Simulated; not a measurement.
# LuSi2Hg2, r2SCAN: a self-consistent calculation at fixed positions

Program: an electronic-structure code (development build), plane waves with its own PAW datasets. The cell is a known structure type with other elements put in, at an estimated volume. It was generated, and needn't be a real material.

## Input

Lengths are in Å, energies in eV and positions fractional. Keys for the starting density, mixing and convergence are left out.

```yaml
crystal:
  lattice:
    - [0.0, 4.247934, 0.0]
    - [4.247934, 0.0, 0.0]
    - [2.123967, 2.123967, -5.663912]
  atoms:
    - { symbol: Lu, position: [0.0, 0.0, 0.0] }
    - { symbol: Si, position: [0.372, 0.372, 0.256] }
    - { symbol: Si, position: [0.628, 0.628, 0.744] }
    - { symbol: Hg, position: [0.75, 0.25, 0.5] }
    - { symbol: Hg, position: [0.25, 0.75, 0.5] }
kpoints:
  mp_grid: { grid: [5, 5, 3], shift: [0.0, 0.0, 0.5] }
magnetization:
  spin_polarized: false
scf:
  occupations: { method: fermi_dirac }
  lower_state_search: "off"
hamiltonian:
  pseudopotentials: { kind: paw }
  xc: r2scan
basis:
  ecutwfc: 500
```

## Result

- Free energy: -43675.4872 eV per cell, -8735.0974 eV per atom (its zero depends on the PAW datasets)
- Energy extrapolated to zero smearing: -43675.4493 eV per cell
- Valence electrons: 73
- k-points at the start of the run: 24
- Spin: not polarised

Electrons near each atom are the smooth valence density's integral over a sphere (radii in Å: Lu 1.40, Si 1.40, Hg 1.40). The spheres may overlap, only waves up to 11 Å⁻¹ are summed, and the values aren't ionic charges.

| Atom | Electrons |
|---|---|
| Lu 1 | 22.63 |
| Si 2 | 3.46 |
| Si 3 | 3.46 |
| Hg 4 | 18.96 |
| Hg 5 | 18.96 |

Long-wave Fourier components of the smooth valence density, as its integral over the cell times exp(-iG·r), in electrons:

| h k l | d, Å | Re | Im |
|---|---|---|---|
| 0 0 1 | 5.664 | -12.8 | 0.00 |
| 0 1 0 | 3.978 | 16.8 | 0.00 |
| 0 1 1 | 3.978 | 16.8 | 0.00 |
| 1 0 0 | 3.978 | 16.8 | 0.00 |
| 1 0 1 | 3.978 | 16.8 | 0.00 |
| 1 1 1 | 3.004 | -5.91 | 0.00 |
| 1 -1 0 | 3.004 | -5.89 | 0.00 |
| 0 0 2 | 2.832 | 38.5 | 0.00 |
| 0 1 2 | 2.822 | 17.8 | 0.00 |
| 0 1 -1 | 2.822 | 17.8 | 0.00 |
| 1 0 2 | 2.822 | 17.8 | 0.00 |
| 1 0 -1 | 2.822 | 17.8 | 0.00 |
| 1 1 0 | 2.654 | 38.1 | 0.00 |
| 1 1 2 | 2.654 | 38.1 | 0.00 |

This state isn't known to be the ground state.
